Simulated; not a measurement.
# Cu6Ti2N8, a composed functional: a self-consistent calculation at fixed positions

Program: an electronic-structure code (development build), plane waves with its own PAW datasets. The cell is a known structure type with other elements put in, at an estimated volume. It was generated, and needn't be a real material.

## Input

Lengths are in Å, energies in eV and positions fractional. Keys for the starting density, mixing and convergence are left out.

```yaml
crystal:
  lattice:
    - [6.49361574, 0.0, 0.0]
    - [0.0, 5.62502359, 0.0]
    - [0.0, 0.0, 5.2665816]
  atoms:
    - { symbol: Cu, position: [0.2512, 0.8455, 0.6592] }
    - { symbol: Cu, position: [0.2488, 0.1545, 0.1592] }
    - { symbol: Cu, position: [0.7488, 0.8455, 0.6592] }
    - { symbol: Cu, position: [0.7512, 0.1545, 0.1592] }
    - { symbol: Cu, position: [0.0, 0.3205, 0.6775] }
    - { symbol: Cu, position: [0.5, 0.6795, 0.1775] }
    - { symbol: Ti, position: [0.0, 0.674, 0.16] }
    - { symbol: Ti, position: [0.5, 0.326, 0.66] }
    - { symbol: "N", position: [0.752, 0.842, 0.025] }
    - { symbol: "N", position: [0.748, 0.158, 0.525] }
    - { symbol: "N", position: [0.248, 0.842, 0.025] }
    - { symbol: "N", position: [0.252, 0.158, 0.525] }
    - { symbol: "N", position: [0.0, 0.295, 0.104] }
    - { symbol: "N", position: [0.5, 0.705, 0.604] }
    - { symbol: "N", position: [0.0, 0.68, 0.59] }
    - { symbol: "N", position: [0.5, 0.32, 0.09] }
kpoints:
  mp_grid: { grid: [3, 3, 4], shift: [0.0, 0.5, 0.5] }
magnetization:
  spin_polarized: false
scf:
  occupations: { method: fermi_dirac, width: 0.0438 }
  lower_state_search: "off"
hamiltonian:
  pseudopotentials: { kind: paw }
  xc: { exchange: r2scan, correlation: pbesol }
basis:
  ecutwfc: 500
```

## Result

- Free energy: -47912.5956 eV per cell, -2994.5372 eV per atom (its zero depends on the PAW datasets)
- Energy extrapolated to zero smearing: -47912.5497 eV per cell
- Valence electrons: 178
- k-points at the start of the run: 8
- Spin: not polarised

Electrons near each atom are the smooth valence density's integral over a sphere (radii in Å: Cu 1.40, Ti 1.40, N 1.02). The spheres may overlap, only waves up to 11 Å⁻¹ are summed, and the values aren't ionic charges.

| Atom | Electrons |
|---|---|
| Cu 1 | 19.57 |
| Cu 2 | 19.57 |
| Cu 3 | 19.57 |
| Cu 4 | 19.57 |
| Cu 5 | 18.63 |
| Cu 6 | 18.63 |
| Ti 7 | 11.06 |
| Ti 8 | 11.06 |
| N 9 | 4.89 |
| N 10 | 4.89 |
| N 11 | 4.89 |
| N 12 | 4.89 |
| N 13 | 4.89 |
| N 14 | 4.89 |
| N 15 | 4.78 |
| N 16 | 4.78 |

Long-wave Fourier components of the smooth valence density, as its integral over the cell times exp(-iG·r), in electrons:

| h k l | d, Å | Re | Im |
|---|---|---|---|
| 0 1 0 | 5.625 | 18.6 | 0.00 |
| 1 1 0 | 4.252 | 0.00 | -14.4 |
| 1 -1 0 | 4.252 | 0.00 | 14.4 |
| 1 0 1 | 4.090 | -4.81 | 13.3 |
| 1 0 -1 | 4.090 | -4.81 | -13.3 |
| 0 1 1 | 3.845 | -12.0 | -6.42 |
| 0 1 -1 | 3.845 | 12.0 | -6.42 |
| 1 1 1 | 3.308 | 3.21 | -6.27 |
| 1 1 -1 | 3.308 | 3.21 | 6.27 |
| 1 -1 1 | 3.308 | 3.21 | -6.27 |
| 1 -1 -1 | 3.308 | 3.21 | 6.27 |
| 2 0 0 | 3.247 | -14.5 | 0.00 |
| 0 2 0 | 2.812 | -60.9 | 0.00 |
| 2 1 0 | 2.812 | -61.7 | 0.00 |

This state isn't known to be the ground state.
